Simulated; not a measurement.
# O6Sn6K2, PBE: a self-consistent calculation at fixed positions

Program: an electronic-structure code (development build), plane waves with its own PAW datasets. The cell is a known structure type with other elements put in, then strained and with its atoms displaced. It was generated, and needn't be a real material.

## Input

Lengths are in Å, energies in eV and positions fractional. Keys for the starting density, mixing and convergence are left out.

```yaml
crystal:
  lattice:
    - [4.213699, -0.004303, 0.024179]
    - [-0.007069, 7.116001, 0.049548]
    - [0.048086, 0.059975, 8.455228]
  atoms:
    - { symbol: O, position: [0.269246, 0.247366, 0.085274] }
    - { symbol: O, position: [0.712792, 0.737659, 0.934708] }
    - { symbol: O, position: [0.25385, 0.533986, 0.583988] }
    - { symbol: O, position: [0.266919, 0.963137, 0.560737] }
    - { symbol: O, position: [0.763029, 0.468374, 0.418543] }
    - { symbol: O, position: [0.767772, 0.024575, 0.41405] }
    - { symbol: Sn, position: [0.261899, 0.251904, 0.392038] }
    - { symbol: Sn, position: [0.785089, 0.735594, 0.608207] }
    - { symbol: Sn, position: [0.237746, 0.547036, 0.89196] }
    - { symbol: Sn, position: [0.213501, 0.940526, 0.883053] }
    - { symbol: Sn, position: [0.758281, 0.439349, 0.114824] }
    - { symbol: Sn, position: [0.71969, 0.048192, 0.124865] }
    - { symbol: K, position: [0.239803, 0.747292, 0.256483] }
    - { symbol: K, position: [0.727543, 0.244931, 0.728894] }
kpoints:
  mp_grid: { grid: [4, 3, 2], shift: [0.0, 0.5, 0.5] }
magnetization:
  spin_polarized: false
scf:
  occupations: { method: fermi_dirac, width: 0.01 }
  lower_state_search: "off"
hamiltonian:
  pseudopotentials: { kind: paw }
  xc: pbe
basis:
  ecutwfc: 420
```

## Result

- Free energy: -42614.6577 eV per cell, -3043.9041 eV per atom (its zero depends on the PAW datasets)
- Energy extrapolated to zero smearing: -42614.6564 eV per cell
- Valence electrons: 138
- k-points at the start of the run: 12
- Spin: not polarised

Electrons near each atom are the smooth valence density's integral over a sphere (radii in Å: O 0.95, Sn 1.40, K 1.40). The spheres may overlap, only waves up to 11 Å⁻¹ are summed, and the values aren't ionic charges.

| Atom | Electrons |
|---|---|
| O 1 | 5.50 |
| O 2 | 5.49 |
| O 3 | 5.43 |
| O 4 | 5.40 |
| O 5 | 5.43 |
| O 6 | 5.41 |
| Sn 7 | 11.95 |
| Sn 8 | 11.93 |
| Sn 9 | 12.23 |
| Sn 10 | 12.17 |
| Sn 11 | 12.22 |
| Sn 12 | 12.21 |
| K 13 | 7.91 |
| K 14 | 7.89 |

Long-wave Fourier components of the smooth valence density, as its integral over the cell times exp(-iG·r), in electrons:

| h k l | d, Å | Re | Im |
|---|---|---|---|
| 0 0 1 | 8.454 | 6.54 | -2.31 |
| 0 1 0 | 7.115 | -1.47 | 0.30 |
| 0 1 1 | 5.482 | -17.9 | -1.16 |
| 0 1 -1 | 5.407 | 16.6 | 2.31 |
| 0 0 2 | 4.227 | 14.1 | -1.20 |
| 1 0 0 | 4.213 | 1.22 | -0.36 |
| 1 0 1 | 3.788 | 5.17 | 2.19 |
| 1 0 -1 | 3.754 | -8.03 | -2.86 |
| 0 1 2 | 3.657 | -2.51 | 2.61 |
| 1 -1 0 | 3.629 | -0.97 | -4.64 |
| 1 1 0 | 3.622 | -1.51 | 4.10 |
| 0 1 -2 | 3.612 | -0.93 | 0.75 |
| 0 2 0 | 3.558 | 7.36 | -0.06 |
| 1 1 1 | 3.350 | 9.10 | 1.66 |

This state isn't known to be the ground state.
